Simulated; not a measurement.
# F6FeSn, r2SCAN: a self-consistent calculation at fixed positions

Program: an electronic-structure code (development build), plane waves with its own PAW datasets. The cell is strained, with displaced atoms. It was generated, and needn't be a real material.

## Input

Lengths are in Å, energies in eV and positions fractional. Keys for the starting density, mixing and convergence are left out.

```yaml
crystal:
  lattice:
    - [5.253195, 0.005836, 0.002772]
    - [-2.621543, 4.537325, -0.003151]
    - [-2.622447, 1.508684, 4.664581]
  atoms:
    - { symbol: F, position: [0.427679, 0.962221, 0.248886] }
    - { symbol: F, position: [0.023535, 0.196015, 0.245372] }
    - { symbol: F, position: [0.821922, 0.572103, 0.248279] }
    - { symbol: F, position: [0.57291, 0.035046, 0.728484] }
    - { symbol: F, position: [0.966016, 0.797227, 0.739471] }
    - { symbol: F, position: [0.201062, 0.459865, 0.739208] }
    - { symbol: Fe, position: [0.502198, 0.489828, 0.492828] }
    - { symbol: Sn, position: [0.010367, 0.998725, 0.010365] }
kpoints:
  mp_grid: { grid: [4, 4, 4], shift: [0.0, 0.0, 0.0] }
magnetization:
  spin_polarized: false
scf:
  occupations: { method: cold, width: 0.1852 }
  lower_state_search: "off"
hamiltonian:
  pseudopotentials: { kind: paw }
  xc: r2scan
basis:
  ecutwfc: 500
```

## Result

- Free energy: -15381.1491 eV per cell, -1922.6436 eV per atom (its zero depends on the PAW datasets)
- Energy extrapolated to zero smearing: -15381.1491 eV per cell
- Valence electrons: 72
- k-points at the start of the run: 36
- Spin: not polarised

Electrons near each atom are the smooth valence density's integral over a sphere (radii in Å: F 0.96, Fe 1.40, Sn 1.40). The spheres may overlap, only waves up to 11 Å⁻¹ are summed, and the values aren't ionic charges.

| Atom | Electrons |
|---|---|
| F 1 | 6.71 |
| F 2 | 6.71 |
| F 3 | 6.71 |
| F 4 | 6.68 |
| F 5 | 6.68 |
| F 6 | 6.65 |
| Fe 7 | 14.57 |
| Sn 8 | 12.39 |

Long-wave Fourier components of the smooth valence density, as its integral over the cell times exp(-iG·r), in electrons:

| h k l | d, Å | Re | Im |
|---|---|---|---|
| 0 0 1 | 4.667 | -4.36 | -1.30 |
| 1 0 0 | 4.329 | 2.71 | -0.38 |
| 0 1 0 | 4.320 | 1.44 | 0.62 |
| 1 -1 -1 | 4.319 | 2.14 | 1.47 |
| 1 0 -1 | 3.815 | 18.4 | 0.06 |
| 1 -1 0 | 3.813 | 15.4 | -1.47 |
| 0 1 1 | 3.808 | 16.6 | -0.09 |
| 1 0 1 | 2.775 | 21.7 | -1.42 |
| 0 1 -1 | 2.773 | 21.7 | 1.17 |
| 1 -1 -2 | 2.771 | 22.8 | -2.44 |
| 2 -1 -1 | 2.627 | 6.43 | -1.65 |
| 1 1 0 | 2.625 | 4.51 | 1.30 |
| 1 -2 -1 | 2.620 | 1.35 | -2.54 |
| 1 -1 1 | 2.385 | -6.11 | -0.84 |

This state isn't known to be the ground state.
